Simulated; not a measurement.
# V2O4, PBE +U with spin-orbit coupling: a self-consistent calculation at fixed positions

Program: an electronic-structure code (development build), plane waves with its own PAW datasets. The cell is strained, with displaced atoms. It was generated, and needn't be a real material.

## Input

Lengths are in Å, energies in eV and positions fractional. Keys for the starting density, mixing and convergence are left out.

```yaml
crystal:
  lattice:
    - [4.441178, 0.094401, 0.082047]
    - [0.060734, 2.84185, 0.058128]
    - [-0.058118, 0.089508, 4.567784]
  atoms:
    - { symbol: V, position: [0.000194, 0.995792, 0.001961], spin: 2, spin_axis: [-0.01272, 0.01959, 0.99973] }
    - { symbol: O, position: [0.773281, 0.517047, 0.205669] }
    - { symbol: O, position: [0.247941, 0.494522, 0.788701] }
    - { symbol: O, position: [0.730182, 0.984432, 0.708566] }
    - { symbol: O, position: [0.270718, 0.008679, 0.29568] }
    - { symbol: V, position: [0.496273, 0.489093, 0.504206], spin: -2, spin_axis: [-0.01272, 0.01959, 0.99973] }
kpoints:
  mp_grid: { grid: [4, 6, 4], shift: [0.5, 0.5, 0.5] }
magnetization:
  noncollinear: true
  spin_orbit: true
scf:
  occupations: { method: fermi_dirac }
hamiltonian:
  pseudopotentials: { kind: paw_fr }
  xc: pbe
  hubbard:
    projectors: all-electron-ortho-atomic
    sites: [{ species: V, l: d, u_eff: 6.37 }]
basis:
  ecutwfc: 420
```

## Result

- Free energy: -8087.4743 eV per cell, -1347.9124 eV per atom (its zero depends on the PAW datasets)
- Energy extrapolated to zero smearing: -8087.4742 eV per cell
- Valence electrons: 50
- k-points at the start of the run: 96
- Spin: spinor wavefunctions
- Total spin moment of the cell: about (-2.0, 0.0, -0.1) μB

Electrons near each atom are the smooth valence density's integral over a sphere (radii in Å: V 1.40, O 0.95). The spheres may overlap, only waves up to 11 Å⁻¹ are summed, and the values aren't ionic charges. The spin moments are the program's own, under a smooth weight round each atom that overlaps its neighbours', so an atom can show some of a neighbour's spin and they needn't add up to the total.

| Atom | Electrons | Spin moment (x, y, z), μB |
|---|---|---|
| V 1 | 13.35 | -1.00, 0.01, -0.05 |
| O 2 | 5.82 | -0.12, 0.00, -0.01 |
| O 3 | 5.86 | -0.12, 0.00, -0.01 |
| O 4 | 5.82 | -0.11, 0.00, -0.01 |
| O 5 | 5.82 | -0.11, 0.00, -0.01 |
| V 6 | 13.71 | -0.97, 0.01, -0.04 |

Eigenvalues of the Hubbard occupation matrices (spin and orbital together):

- V 1 3d: 0.06 0.14 0.17 0.18 0.25 0.27 0.28 0.32 0.39 0.99
- V 6 3d: 0.07 0.15 0.18 0.19 0.25 0.26 0.28 0.33 0.38 0.99

Long-wave Fourier components of the smooth valence density, as its integral over the cell times exp(-iG·r), in electrons:

| h k l | d, Å | Re | Im |
|---|---|---|---|
| 0 0 1 | 4.565 | -0.15 | 0.22 |
| 1 0 0 | 4.439 | -0.52 | -0.28 |
| 1 0 1 | 3.190 | 17.4 | -0.45 |
| 1 0 -1 | 3.175 | 17.2 | 1.40 |
| 0 1 0 | 2.838 | 0.01 | 0.18 |
| 0 1 1 | 2.454 | 9.77 | 0.40 |
| 1 1 0 | 2.439 | 11.1 | 0.90 |
| 0 1 -1 | 2.369 | 9.50 | 0.98 |
| 1 -1 0 | 2.346 | 12.9 | -0.47 |
| 0 0 2 | 2.283 | 0.66 | -0.59 |
| 2 0 0 | 2.219 | -0.88 | 1.26 |
| 1 1 1 | 2.185 | -12.9 | 0.23 |
| 1 1 -1 | 2.119 | 12.6 | -1.03 |
| 1 -1 -1 | 2.113 | 12.7 | -0.37 |

This state isn't known to be the ground state.
